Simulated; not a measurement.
# K2Cd8P6, PBE: a self-consistent calculation at fixed positions

Program: an electronic-structure code (development build), plane waves with its own PAW datasets. The cell is strained, with displaced atoms. It was generated, and needn't be a real material.

## Input

Lengths are in Å, energies in eV and positions fractional. Keys for the starting density, mixing and convergence are left out.

```yaml
crystal:
  lattice:
    - [6.708534, 3.838571, -0.029159]
    - [-2.173652, 3.730273, -0.041006]
    - [-2.188868, 1.106367, 11.18724]
  atoms:
    - { symbol: K, position: [0.224407, 0.240477, 0.487055] }
    - { symbol: K, position: [0.740905, 0.700286, 0.498657] }
    - { symbol: Cd, position: [0.046924, 0.875724, 0.279854] }
    - { symbol: Cd, position: [0.526853, 0.339185, 0.28076] }
    - { symbol: Cd, position: [0.457373, 0.642871, 0.711704] }
    - { symbol: Cd, position: [0.942191, 0.127695, 0.739057] }
    - { symbol: Cd, position: [0.158906, 0.561085, 0.912816] }
    - { symbol: Cd, position: [0.657787, 0.064978, 0.895617] }
    - { symbol: Cd, position: [0.338342, 0.963667, 0.089285] }
    - { symbol: Cd, position: [0.841768, 0.448371, 0.100658] }
    - { symbol: P, position: [0.128388, 0.647746, 0.674795] }
    - { symbol: P, position: [0.601326, 0.182815, 0.681646] }
    - { symbol: P, position: [0.37661, 0.842952, 0.301038] }
    - { symbol: P, position: [0.875192, 0.360168, 0.294198] }
    - { symbol: P, position: [0.979939, 0.935024, 0.005508] }
    - { symbol: P, position: [0.515467, 0.549156, 0.001534] }
kpoints:
  mp_grid: { grid: [3, 4, 2], shift: [0.0, 0.0, 0.5] }
magnetization:
  spin_polarized: false
scf:
  occupations: { method: fermi_dirac }
  lower_state_search: "off"
hamiltonian:
  pseudopotentials: { kind: paw }
  xc: pbe
basis:
  ecutwfc: 420
```

## Result

- Free energy: -73646.3996 eV per cell, -4602.9000 eV per atom (its zero depends on the PAW datasets)
- Energy extrapolated to zero smearing: -73646.3809 eV per cell
- Valence electrons: 208
- k-points at the start of the run: 12
- Spin: not polarised

Electrons near each atom are the smooth valence density's integral over a sphere (radii in Å: K 1.40, Cd 1.40, P 1.39). The spheres may overlap, only waves up to 11 Å⁻¹ are summed, and the values aren't ionic charges.

| Atom | Electrons |
|---|---|
| K 1 | 7.89 |
| K 2 | 7.87 |
| Cd 3 | 18.84 |
| Cd 4 | 18.84 |
| Cd 5 | 18.89 |
| Cd 6 | 18.71 |
| Cd 7 | 18.72 |
| Cd 8 | 18.84 |
| Cd 9 | 18.82 |
| Cd 10 | 19.07 |
| P 11 | 4.43 |
| P 12 | 4.69 |
| P 13 | 4.72 |
| P 14 | 4.83 |
| P 15 | 4.51 |
| P 16 | 4.44 |

Long-wave Fourier components of the smooth valence density, as its integral over the cell times exp(-iG·r), in electrons:

| h k l | d, Å | Re | Im |
|---|---|---|---|
| 0 0 1 | 11.201 | 36.0 | -1.21 |
| 1 0 0 | 7.671 | -0.54 | -0.36 |
| 1 0 -1 | 6.723 | 7.48 | 2.56 |
| 1 0 1 | 5.997 | -1.50 | -1.37 |
| 0 0 2 | 5.601 | -29.2 | 1.78 |
| 1 0 -2 | 4.812 | 1.14 | -7.37 |
| 1 0 2 | 4.281 | 0.58 | -0.54 |
| 0 1 0 | 4.254 | 1.74 | -1.44 |
| 0 1 1 | 4.223 | -0.27 | -0.09 |
| 2 0 0 | 3.836 | 20.9 | 1.83 |
| 2 0 -1 | 3.773 | -23.6 | 4.59 |
| 0 1 -1 | 3.769 | 5.67 | -0.66 |
| 1 -1 -1 | 3.752 | 26.8 | 1.98 |
| 1 1 0 | 3.741 | 30.7 | 0.58 |

This state isn't known to be the ground state.
